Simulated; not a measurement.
# Ba3Be2O7H, a composed functional: a self-consistent calculation at fixed positions

Program: an electronic-structure code (development build), plane waves with its own PAW datasets. The cell is a crystal's, with a point defect. It was generated, and needn't be a real material.

## Input

Lengths are in Å, energies in eV and positions fractional. Keys for the starting density, mixing and convergence are left out.

```yaml
crystal:
  lattice:
    - [5.790418, 0.059612, 0.021002]
    - [-2.843584, 4.923109, 0.001219]
    - [-2.851992, 1.637921, 7.089274]
  atoms:
    - { symbol: Ba, position: [0.987809, 0.991637, 0.009581] }
    - { symbol: Ba, position: [0.205461, 0.793397, 0.614289] }
    - { symbol: Ba, position: [0.784669, 0.197764, 0.373494] }
    - { symbol: Be, position: [0.406676, 0.595957, 0.223175] }
    - { symbol: Be, position: [0.591503, 0.415489, 0.788745] }
    - { symbol: O, position: [0.318012, 0.688385, 0.963424] }
    - { symbol: O, position: [0.673119, 0.329184, 0.00851] }
    - { symbol: O, position: [0.736165, 0.273023, 0.693829] }
    - { symbol: O, position: [0.728545, 0.771354, 0.696475] }
    - { symbol: O, position: [0.224515, 0.251907, 0.693714] }
    - { symbol: O, position: [0.258763, 0.736202, 0.306375] }
    - { symbol: O, position: [0.775584, 0.729418, 0.310737] }
    - { symbol: H, position: [0.266782, 0.20198, 0.315863] }
kpoints:
  mp_grid: { grid: [4, 4, 3], shift: [0.5, 0.5, 0.5] }
magnetization:
  spin_polarized: false
scf:
  occupations: { method: fermi_dirac, width: 0.0167 }
  lower_state_search: "off"
hamiltonian:
  pseudopotentials: { kind: paw }
  xc:
    exchange: { pbe: { weight: 1.0, kappa: 0.833, mu: 0.2575 } }
    correlation: pbe
basis:
  ecutwfc: 420
```

## Result

- Free energy: -22159.1484 eV per cell, -1704.5499 eV per atom (its zero depends on the PAW datasets)
- Energy extrapolated to zero smearing: -22159.1333 eV per cell
- Valence electrons: 77
- k-points at the start of the run: 24
- Spin: not polarised

Electrons near each atom are the smooth valence density's integral over a sphere (radii in Å: Ba 1.40, Be 1.31, O 0.95, H 0.66). The spheres may overlap, only waves up to 11 Å⁻¹ are summed, and the values aren't ionic charges.

| Atom | Electrons |
|---|---|
| Ba 1 | 7.35 |
| Ba 2 | 7.41 |
| Ba 3 | 7.38 |
| Be 4 | 2.25 |
| Be 5 | 3.41 |
| O 6 | 5.44 |
| O 7 | 5.53 |
| O 8 | 5.43 |
| O 9 | 5.48 |
| O 10 | 5.45 |
| O 11 | 5.51 |
| O 12 | 5.51 |
| H 13 | 0.60 |

Long-wave Fourier components of the smooth valence density, as its integral over the cell times exp(-iG·r), in electrons:

| h k l | d, Å | Re | Im |
|---|---|---|---|
| 0 0 1 | 7.096 | -2.07 | 4.72 |
| 1 0 0 | 4.917 | 2.92 | 4.96 |
| 1 -1 -1 | 4.821 | 2.14 | -4.12 |
| 0 1 0 | 4.818 | 2.38 | 5.38 |
| 1 0 -1 | 4.543 | -3.57 | 0.54 |
| 0 1 1 | 4.498 | 5.00 | -1.85 |
| 1 -1 0 | 4.498 | -4.15 | -0.47 |
| 1 0 1 | 3.677 | -0.43 | -2.02 |
| 1 -1 -2 | 3.619 | -1.31 | 2.86 |
| 0 1 -1 | 3.617 | -8.06 | -1.32 |
| 0 0 2 | 3.548 | -6.12 | -0.94 |
| 1 0 -2 | 3.240 | 3.05 | -1.92 |
| 0 1 2 | 3.236 | -1.82 | -3.84 |
| 1 -1 1 | 3.235 | 2.27 | 2.93 |

This state isn't known to be the ground state.
